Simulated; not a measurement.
# I6Rb2Pt, r2SCAN: a self-consistent calculation at fixed positions

Program: an electronic-structure code (development build), plane waves with its own PAW datasets. The cell is disordered. It was generated, and needn't be a real material.

## Input

Lengths are in Å, energies in eV and positions fractional. Keys for the starting density, mixing and convergence are left out.

```yaml
crystal:
  lattice:
    - [6.733365, -1.005469, -0.320099]
    - [-0.410545, 7.237234, -0.141854]
    - [-0.108246, -0.82773, 7.474199]
  atoms:
    - { symbol: I, position: [0.967029, 0.83796, 0.044513] }
    - { symbol: I, position: [0.432748, 0.881516, 0.964978] }
    - { symbol: I, position: [0.594915, 0.54747, 0.742171] }
    - { symbol: I, position: [0.303587, 0.13049, 0.302414] }
    - { symbol: I, position: [0.651967, 0.90521, 0.35] }
    - { symbol: I, position: [0.872047, 0.251723, 0.638983] }
    - { symbol: Rb, position: [0.078836, 0.746754, 0.560628] }
    - { symbol: Rb, position: [0.786749, 0.338523, 0.124135] }
    - { symbol: Pt, position: [0.332316, 0.537004, 0.185868] }
kpoints:
  mp_grid: { grid: [3, 3, 3], shift: [0.0, 0.0, 0.0] }
magnetization:
  spin_polarized: false
scf:
  occupations: { method: fermi_dirac }
  lower_state_search: "off"
hamiltonian:
  pseudopotentials: { kind: paw }
  xc: r2scan
basis:
  ecutwfc: 500
```

## Result

- Free energy: -64261.5348 eV per cell, -7140.1705 eV per atom (its zero depends on the PAW datasets)
- Energy extrapolated to zero smearing: -64261.4168 eV per cell
- Valence electrons: 138
- k-points at the start of the run: 14
- Spin: not polarised

Electrons near each atom are the smooth valence density's integral over a sphere (radii in Å: I 1.40, Rb 1.40, Pt 1.40). The spheres may overlap, only waves up to 11 Å⁻¹ are summed, and the values aren't ionic charges.

| Atom | Electrons |
|---|---|
| I 1 | 15.08 |
| I 2 | 15.01 |
| I 3 | 14.99 |
| I 4 | 15.02 |
| I 5 | 15.04 |
| I 6 | 15.04 |
| Rb 7 | 7.45 |
| Rb 8 | 7.45 |
| Pt 9 | 16.62 |

Long-wave Fourier components of the smooth valence density, as the integral over the cell of the density times exp(-iG·r), in electrons:

| h k l | d, Å | Re | Im |
|---|---|---|---|
| 0 0 1 | 7.439 | 9.94 | -18.4 |
| 0 1 0 | 7.030 | 7.38 | 14.8 |
| 1 0 0 | 6.657 | -14.5 | 3.95 |
| 0 1 -1 | 5.511 | -1.51 | 35.8 |
| 1 -1 0 | 5.437 | 0.63 | 8.14 |
| 1 0 -1 | 5.150 | 17.3 | -17.9 |
| 1 0 1 | 4.790 | -28.1 | -1.61 |
| 0 1 1 | 4.785 | 1.30 | 3.75 |
| 1 -1 1 | 4.496 | 6.76 | -12.3 |
| 1 1 0 | 4.395 | 9.20 | -8.03 |
| 1 -1 -1 | 4.290 | -5.51 | 0.38 |
| 1 1 -1 | 4.031 | -17.6 | -20.3 |
| 0 0 2 | 3.719 | -11.2 | -13.6 |
| 1 1 1 | 3.577 | 31.0 | 22.5 |

This state isn't known to be the ground state.
